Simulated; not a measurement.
# Be4C2Cu2Zn2, PBE +U: a self-consistent calculation at fixed positions

Program: an electronic-structure code (development build), plane waves with its own PAW datasets. The cell is a stack of two films. It was generated, and needn't be a real material.

## Input

Lengths are in Å, energies in eV and positions fractional. Keys for the starting density, mixing and convergence are left out.

```yaml
crystal:
  lattice:
    - [3.049714, -0.00314, 0.010366]
    - [-0.780176, 2.844815, 0.009812]
    - [0.040626, 0.052388, 12.119904]
  atoms:
    - { symbol: Be, position: [0.8266, 0.358697, 0.150356], spin: 0.0 }
    - { symbol: Be, position: [0.11017, 0.022351, 0.362524], spin: 0.0 }
    - { symbol: Be, position: [0.107737, 0.979395, 0.05097], spin: 0.0 }
    - { symbol: Be, position: [0.433209, 0.641305, 0.261097], spin: 0.0 }
    - { symbol: C, position: [0.416058, 0.635457, 0.106198], spin: 0.0 }
    - { symbol: C, position: [0.811157, 0.353116, 0.321216], spin: 0.0 }
    - { symbol: Cu, position: [0.995899, 0.380555, 0.652794], spin: 1.0 }
    - { symbol: Cu, position: [0.958155, 0.312554, 0.901736], spin: 1.0 }
    - { symbol: Zn, position: [0.47182, 0.861587, 0.516715], spin: 0.0 }
    - { symbol: Zn, position: [0.448852, 0.873015, 0.770441], spin: 0.0 }
kpoints:
  mp_grid: { grid: [6, 6, 2], shift: [0.0, 0.5, 0.0] }
magnetization:
  spin_polarized: true
scf:
  occupations: { method: fermi_dirac }
  lower_state_search: "off"
hamiltonian:
  pseudopotentials: { kind: paw }
  xc: pbe
  hubbard:
    projectors: all-electron-ortho-atomic
    sites: [{ species: Cu, l: d, u_eff: 4.64 }]
basis:
  ecutwfc: 420
```

## Result

- Free energy: -20756.7075 eV per cell, -2075.6707 eV per atom (its zero depends on the PAW datasets)
- Energy extrapolated to zero smearing: -20756.6710 eV per cell
- Valence electrons: 78
- k-points at the start of the run: 36
- Spin: collinear, with every site's spin moment under 0.01 μB

Electrons near each atom are the smooth valence density's integral over a sphere (radii in Å: Be 1.31, C 1.06, Cu 1.40, Zn 1.40). The spheres may overlap, only waves up to 11 Å⁻¹ are summed, and the values aren't ionic charges.

| Atom | Electrons |
|---|---|
| Be 1 | 2.85 |
| Be 2 | 2.84 |
| Be 3 | 2.62 |
| Be 4 | 2.81 |
| C 5 | 3.97 |
| C 6 | 3.95 |
| Cu 7 | 18.70 |
| Cu 8 | 18.51 |
| Zn 9 | 11.24 |
| Zn 10 | 11.49 |

Long-wave Fourier components of the smooth valence density, as its integral over the cell times exp(-iG·r), in electrons:

| h k l | d, Å | Re | Im |
|---|---|---|---|
| 0 0 1 | 12.119 | -2.71 | 27.6 |
| 0 0 2 | 6.060 | -2.49 | -0.73 |
| 0 0 3 | 4.040 | 0.78 | 11.1 |
| 0 0 4 | 3.030 | -10.7 | 6.78 |
| 1 0 0 | 2.940 | 11.8 | 0.57 |
| 1 0 1 | 2.863 | 9.62 | 13.6 |
| 1 0 -1 | 2.852 | 6.99 | -9.16 |
| 0 1 0 | 2.844 | -7.52 | -10.9 |
| 0 1 1 | 2.774 | 4.94 | -11.6 |
| 0 1 -1 | 2.763 | -12.0 | -5.27 |
| 1 0 2 | 2.655 | -6.00 | 2.18 |
| 1 0 -2 | 2.636 | 3.73 | -1.22 |
| 0 1 2 | 2.583 | 7.95 | 6.22 |
| 0 1 -2 | 2.566 | -3.17 | -4.73 |

This state isn't known to be the ground state.
